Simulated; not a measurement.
# HfGe6Fe6, a composed functional: a self-consistent calculation at fixed positions

Program: an electronic-structure code (development build), plane waves with its own PAW datasets. The cell is a slab in vacuum. It was generated, and needn't be a real material.

## Input

Lengths are in Å, energies in eV and positions fractional. Keys for the starting density, mixing and convergence are left out.

```yaml
crystal:
  lattice:
    - [9.418795, 0.0, 0.0]
    - [-1.517442, -4.820651, 0.0]
    - [0.0, 0.0, 16.862899]
  atoms:
    - { symbol: Hf, position: [0.885386, 0.180637, 0.11906] }
    - { symbol: Ge, position: [0.427363, 0.483301, 0.083947] }
    - { symbol: Ge, position: [0.351684, 0.933682, 0.158549] }
    - { symbol: Ge, position: [0.813875, 0.650589, 0.193527] }
    - { symbol: Ge, position: [0.962512, 0.746228, 0.041609] }
    - { symbol: Ge, position: [0.152696, 0.312544, 0.197269] }
    - { symbol: Ge, position: [0.615752, 0.048057, 0.045248] }
    - { symbol: Fe, position: [0.200446, 0.585209, 0.064462] }
    - { symbol: Fe, position: [0.199218, 0.107064, 0.058061] }
    - { symbol: Fe, position: [0.056249, 0.76295, 0.173087] }
    - { symbol: Fe, position: [0.67666, 0.577706, 0.057436] }
    - { symbol: Fe, position: [0.56607, 0.307137, 0.178483] }
    - { symbol: Fe, position: [0.594289, 0.792003, 0.176414] }
kpoints:
  mp_grid: { grid: [2, 4, 1], shift: [0.5, 0.0, 0.0] }
magnetization:
  spin_polarized: false
scf:
  occupations: { method: fermi_dirac }
  lower_state_search: "off"
hamiltonian:
  pseudopotentials: { kind: paw }
  xc: { exchange: r2scan, correlation: pbe }
basis:
  ecutwfc: 500
```

## Result

- Free energy: -68442.1609 eV per cell, -5264.7816 eV per atom (its zero depends on the PAW datasets)
- Energy extrapolated to zero smearing: -68441.8221 eV per cell
- Valence electrons: 206
- k-points at the start of the run: 4
- Spin: not polarised

Electrons near each atom are the smooth valence density's integral over a sphere (radii in Å: Hf 1.40, Ge 1.40, Fe 1.40). The spheres may overlap, only waves up to 11 Å⁻¹ are summed, and the values aren't ionic charges.

| Atom | Electrons |
|---|---|
| Hf 1 | 23.79 |
| Ge 2 | 13.29 |
| Ge 3 | 13.05 |
| Ge 4 | 13.24 |
| Ge 5 | 13.07 |
| Ge 6 | 12.83 |
| Ge 7 | 12.89 |
| Fe 8 | 15.74 |
| Fe 9 | 15.68 |
| Fe 10 | 15.82 |
| Fe 11 | 15.75 |
| Fe 12 | 15.80 |
| Fe 13 | 15.81 |

Long-wave Fourier components of the smooth valence density, as its integral over the cell times exp(-iG·r), in electrons:

| h k l | d, Å | Re | Im |
|---|---|---|---|
| 0 0 1 | 16.863 | 139 | -129 |
| 1 0 0 | 8.984 | 4.80 | 7.00 |
| 0 0 2 | 8.431 | 11.1 | -146 |
| 1 0 1 | 7.929 | 9.38 | 0.65 |
| 1 0 -1 | 7.929 | -2.46 | 5.44 |
| 1 0 2 | 6.148 | 6.21 | -6.89 |
| 1 0 -2 | 6.148 | -3.20 | -1.81 |
| 0 0 3 | 5.621 | -55.0 | -68.8 |
| 1 -1 0 | 4.905 | 11.5 | -8.34 |
| 0 1 0 | 4.821 | -5.70 | 10.0 |
| 1 0 3 | 4.765 | -1.90 | -9.20 |
| 1 0 -3 | 4.765 | 3.67 | -4.63 |
| 1 -1 1 | 4.710 | 2.68 | -9.98 |
| 1 -1 -1 | 4.710 | 12.4 | 2.54 |

This state isn't known to be the ground state.
